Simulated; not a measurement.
# SrCdSb2, a composed functional: a self-consistent calculation at fixed positions

Program: an electronic-structure code (development build), plane waves with its own PAW datasets. The cell is a crystal's, with a point defect. It was generated, and needn't be a real material.

## Input

Lengths are in Å, energies in eV and positions fractional. Keys for the starting density, mixing and convergence are left out.

```yaml
crystal:
  lattice:
    - [2.37252, 4.230985, -0.095165]
    - [-2.385105, 4.238252, -0.063882]
    - [-0.051963, -0.152531, 8.091321]
  atoms:
    - { symbol: Sr, position: [0.031284, 0.990738, 0.013254] }
    - { symbol: Cd, position: [0.674735, 0.626457, 0.358512] }
    - { symbol: Sb, position: [0.397004, 0.317648, 0.230849] }
    - { symbol: Sb, position: [0.655646, 0.636824, 0.751639] }
kpoints:
  mp_grid: { grid: [4, 4, 3], shift: [0.0, 0.5, 0.5] }
magnetization:
  spin_polarized: false
scf:
  occupations: { method: fermi_dirac, width: 0.1289 }
  lower_state_search: "off"
hamiltonian:
  pseudopotentials: { kind: paw }
  xc: { exchange: r2scan, correlation: pbe }
basis:
  ecutwfc: 500
```

## Result

- Free energy: -24820.4789 eV per cell, -6205.1197 eV per atom (its zero depends on the PAW datasets)
- Energy extrapolated to zero smearing: -24820.3636 eV per cell
- Valence electrons: 60
- k-points at the start of the run: 24
- Spin: not polarised

Electrons near each atom are the smooth valence density's integral over a sphere (radii in Å: Sr 1.40, Cd 1.40, Sb 1.40). The spheres may overlap, only waves up to 11 Å⁻¹ are summed, and the values aren't ionic charges.

| Atom | Electrons |
|---|---|
| Sr 1 | 7.99 |
| Cd 2 | 18.61 |
| Sb 3 | 13.17 |
| Sb 4 | 12.91 |

Long-wave Fourier components of the smooth valence density, as the integral over the cell of the density times exp(-iG·r), in electrons:

| h k l | d, Å | Re | Im |
|---|---|---|---|
| 0 0 1 | 8.086 | -1.43 | -15.2 |
| 1 1 0 | 4.232 | -4.25 | -15.8 |
| 0 1 0 | 4.153 | -16.8 | 9.91 |
| 1 0 0 | 4.141 | -16.2 | 15.4 |
| 0 0 2 | 4.043 | -18.7 | 11.9 |
| 1 1 -1 | 3.809 | -0.58 | 6.68 |
| 1 0 -1 | 3.731 | 13.2 | -17.7 |
| 0 1 -1 | 3.705 | 20.5 | -12.8 |
| 1 1 1 | 3.693 | 17.1 | 12.1 |
| 0 1 1 | 3.684 | 2.89 | -2.25 |
| 1 0 1 | 3.642 | 4.39 | -2.85 |
| 1 1 -2 | 2.980 | -5.09 | 6.52 |
| 1 0 -2 | 2.937 | 30.2 | -0.27 |
| 0 1 -2 | 2.907 | 26.5 | 8.51 |

This state isn't known to be the ground state.
